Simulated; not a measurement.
# Zn2Ga, a composed functional: a self-consistent calculation at fixed positions

Program: an electronic-structure code (development build), plane waves with its own PAW datasets. The cell is a known structure type with other elements put in, then strained and with its atoms displaced. It was generated, and needn't be a real material.

## Input

Lengths are in Å, energies in eV and positions fractional. Keys for the starting density, mixing and convergence are left out.

```yaml
crystal:
  lattice:
    - [-0.047885, 2.879746, 3.199336]
    - [2.941169, 0.03491, 3.116541]
    - [2.945317, 2.8011, 0.030761]
  atoms:
    - { symbol: Zn, position: [0.223747, 0.258303, 0.270164] }
    - { symbol: Zn, position: [0.767583, 0.752246, 0.742626] }
    - { symbol: Ga, position: [0.984047, 0.989615, 0.013491] }
kpoints:
  mp_grid: { grid: [3, 3, 3], shift: [0, 0, 0] }
magnetization:
  spin_polarized: false
scf:
  occupations: { method: fermi_dirac }
hamiltonian:
  pseudopotentials: { kind: paw }
  xc:
    exchange: hjs_pbesol
    correlation: pbesol
    exx: { coeff: 0.16, omega: 0.29 }
basis:
  ecutwfc: 420
```

## Result

The hybrid ran on the mesh above. Its free energy and density were then corrected to a 5×5×5 mesh, by adding the change that a PBEsol run showed between the two meshes.

- Free energy: -10326.0009 eV per cell, -3442.0003 eV per atom (its zero depends on the PAW datasets)
- Valence electrons: 37
- k-points at the start of the run: 14
- Spin: not polarised

Electrons near each atom are the smooth valence density's integral over a sphere (radii in Å: Zn 1.40, Ga 1.40). The spheres may overlap, only waves up to 11 Å⁻¹ are summed, and the values aren't ionic charges.

| Atom | Electrons |
|---|---|
| Zn 1 | 11.28 |
| Zn 2 | 11.29 |
| Ga 3 | 12.29 |

Long-wave Fourier components of the smooth valence density, as its integral over the cell times exp(-iG·r), in electrons:

| h k l | d, Å | Re | Im |
|---|---|---|---|
| 1 0 0 | 3.508 | 12.3 | 1.06 |
| 1 1 1 | 3.434 | 9.09 | 0.82 |
| 0 0 1 | 3.385 | 8.05 | -0.76 |
| 0 1 0 | 3.384 | 9.28 | 0.65 |
| 1 1 0 | 3.140 | -7.94 | 1.66 |
| 0 1 1 | 2.967 | -7.56 | 1.05 |
| 1 0 1 | 2.821 | -7.44 | 0.35 |
| 1 0 -1 | 2.175 | 20.5 | 2.24 |
| 2 1 1 | 2.139 | 20.4 | 1.06 |
| 1 2 1 | 2.139 | 20.6 | -0.02 |
| 0 1 -1 | 2.060 | 20.0 | 1.14 |
| 1 -1 0 | 2.059 | 20.0 | 1.03 |
| 1 1 2 | 2.030 | 19.8 | -1.14 |
| 2 1 0 | 1.897 | 3.24 | 1.68 |

This state isn't known to be the ground state.
